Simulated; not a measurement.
# Ba3MgV2Ga9, r2SCAN: a self-consistent calculation at fixed positions

Program: an electronic-structure code (development build), plane waves with its own PAW datasets. The cell is a known structure type with other elements put in, then strained and with its atoms displaced. It was generated, and needn't be a real material.

## Input

Lengths are in Å, energies in eV and positions fractional. Keys for the starting density, mixing and convergence are left out.

```yaml
crystal:
  lattice:
    - [6.528862, 0.043522, -0.004594]
    - [-3.226735, 5.490376, -0.01467]
    - [-0.005644, -0.02407, 7.870692]
  atoms:
    - { symbol: Ba, position: [0.323858, 0.668531, 0.661457] }
    - { symbol: Ba, position: [0.672151, 0.326996, 0.334594] }
    - { symbol: Ba, position: [0.992935, 0.997958, 0.003105] }
    - { symbol: Mg, position: [0.99385, 0.995728, 0.503299] }
    - { symbol: V, position: [0.336223, 0.671554, 0.175986] }
    - { symbol: V, position: [0.666106, 0.336419, 0.825973] }
    - { symbol: Ga, position: [0.505573, 0.007976, 0.999924] }
    - { symbol: Ga, position: [0.002287, 0.506009, 0.002967] }
    - { symbol: Ga, position: [0.497608, 0.502145, 0.999162] }
    - { symbol: Ga, position: [0.168982, 0.34233, 0.324132] }
    - { symbol: Ga, position: [0.661102, 0.825498, 0.321836] }
    - { symbol: Ga, position: [0.168352, 0.831725, 0.320397] }
    - { symbol: Ga, position: [0.336644, 0.169797, 0.672976] }
    - { symbol: Ga, position: [0.824339, 0.656971, 0.679756] }
    - { symbol: Ga, position: [0.825501, 0.165333, 0.678307] }
kpoints:
  mp_grid: { grid: [3, 3, 3], shift: [0.0, 0.5, 0.0] }
magnetization:
  spin_polarized: false
scf:
  occupations: { method: gaussian, width: 0.1115 }
  lower_state_search: "off"
hamiltonian:
  pseudopotentials: { kind: paw }
  xc: r2scan
basis:
  ecutwfc: 500
```

## Result

- Free energy: -59764.0065 eV per cell, -3984.2671 eV per atom (its zero depends on the PAW datasets)
- Energy extrapolated to zero smearing: -59763.9951 eV per cell
- Valence electrons: 183
- k-points at the start of the run: 14
- Spin: not polarised

Electrons near each atom are the smooth valence density's integral over a sphere (radii in Å: Ba 1.40, Mg 1.40, V 1.40, Ga 1.40). The spheres may overlap, only waves up to 11 Å⁻¹ are summed, and the values aren't ionic charges.

| Atom | Electrons |
|---|---|
| Ba 1 | 7.55 |
| Ba 2 | 7.55 |
| Ba 3 | 7.57 |
| Mg 4 | 9.79 |
| V 5 | 13.18 |
| V 6 | 13.17 |
| Ga 7 | 12.36 |
| Ga 8 | 12.31 |
| Ga 9 | 12.33 |
| Ga 10 | 12.35 |
| Ga 11 | 12.34 |
| Ga 12 | 12.35 |
| Ga 13 | 12.28 |
| Ga 14 | 12.42 |
| Ga 15 | 12.34 |

Long-wave Fourier components of the smooth valence density, as its integral over the cell times exp(-iG·r), in electrons:

| h k l | d, Å | Re | Im |
|---|---|---|---|
| 0 0 1 | 7.871 | 5.80 | -0.39 |
| 1 0 0 | 5.651 | -4.09 | 1.08 |
| 1 -1 0 | 5.584 | -4.28 | 0.02 |
| 0 1 0 | 5.512 | -3.98 | 0.77 |
| 1 0 -1 | 4.600 | 6.19 | 0.93 |
| 1 0 1 | 4.581 | -44.5 | 0.20 |
| 1 -1 1 | 4.559 | 6.12 | 0.39 |
| 1 -1 -1 | 4.550 | -44.4 | -1.04 |
| 0 1 -1 | 4.528 | -44.5 | 0.32 |
| 0 1 1 | 4.502 | 6.14 | 0.20 |
| 0 0 2 | 3.935 | -10.4 | -0.96 |
| 2 -1 0 | 3.264 | 8.71 | 0.47 |
| 1 0 -2 | 3.236 | 8.91 | -0.11 |
| 1 0 2 | 3.223 | -1.75 | -0.54 |

This state isn't known to be the ground state.
